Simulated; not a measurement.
# Co3B2Ce, PBE +U: a self-consistent calculation at fixed positions

Program: an electronic-structure code (development build), plane waves with its own PAW datasets. The cell is strained, with displaced atoms. It was generated, and needn't be a real material.

## Input

Lengths are in Å, energies in eV and positions fractional. Keys for the starting density, mixing and convergence are left out.

```yaml
crystal:
  lattice:
    - [2.656181, 4.348095, 0.075057]
    - [-2.444846, 4.226081, 0.03705]
    - [0.022814, 0.038853, 3.173512]
  atoms:
    - { symbol: Co, position: [0.485509, 0.524167, 0.528619] }
    - { symbol: Co, position: [0.487232, 0.04276, 0.57529] }
    - { symbol: Co, position: [0.966796, 0.466339, 0.535606] }
    - { symbol: B, position: [0.348329, 0.275825, 0.960962] }
    - { symbol: B, position: [0.646115, 0.698916, 0.976237] }
    - { symbol: Ce, position: [0.962295, 0.995332, 0.035029] }
kpoints:
  mp_grid: { grid: [4, 4, 6], shift: [0.0, 0.0, 0.5] }
magnetization:
  spin_polarized: true
scf:
  occupations: { method: fermi_dirac }
hamiltonian:
  pseudopotentials: { kind: paw }
  xc: pbe
  hubbard:
    projectors: all-electron-ortho-atomic
    sites:
      - { species: Ce, l: f, u: 7.21, j: 0.85 }
      - { species: Co, l: d, u: 2.96, j: 0.84 }
basis:
  ecutwfc: 420
```

## Result

- Free energy: -22259.8010 eV per cell, -3709.9668 eV per atom (its zero depends on the PAW datasets)
- Energy extrapolated to zero smearing: -22259.7549 eV per cell
- Valence electrons: 69
- k-points at the start of the run: 48
- Spin: collinear
- Total spin moment of the cell: about -1.0 μB

Electrons near each atom are the smooth valence density's integral over a sphere (radii in Å: Co 1.39, B 1.15, Ce 1.40). The spheres may overlap, only waves up to 11 Å⁻¹ are summed, and the values aren't ionic charges. The spin moments are the program's own, from other spheres that don't overlap.

| Atom | Electrons | Spin moment, μB |
|---|---|---|
| Co 1 | 17.14 | -0.98 |
| Co 2 | 17.93 | 0.01 |
| Co 3 | 17.10 | 1.03 |
| B 4 | 3.62 | 0.00 |
| B 5 | 3.03 | 0.01 |
| Ce 6 | 9.61 | -0.96 |

Long-wave Fourier components of the smooth valence density, as its integral over the cell times exp(-iG·r), in electrons:

| h k l | d, Å | Re | Im |
|---|---|---|---|
| 1 0 0 | 4.476 | -10.1 | 2.30 |
| 0 1 0 | 4.289 | -8.19 | -4.63 |
| 1 1 0 | 4.282 | -8.64 | -2.43 |
| 0 0 1 | 3.172 | -29.1 | 10.8 |
| 1 0 1 | 2.619 | 13.1 | -5.67 |
| 1 1 1 | 2.580 | 11.3 | -2.47 |
| 1 0 -1 | 2.558 | 12.2 | 6.12 |
| 0 1 1 | 2.552 | 16.8 | 3.23 |
| 0 1 -1 | 2.550 | 13.2 | 3.72 |
| 1 -1 0 | 2.548 | -6.14 | -0.70 |
| 2 1 0 | 2.544 | -4.50 | -6.55 |
| 1 1 -1 | 2.519 | 10.4 | 10.5 |
| 1 2 0 | 2.441 | -7.52 | 15.1 |
| 2 0 0 | 2.238 | 31.9 | 8.91 |

This state isn't known to be the ground state. An open f shell has many self-consistent states, and a run often ends in a higher one.
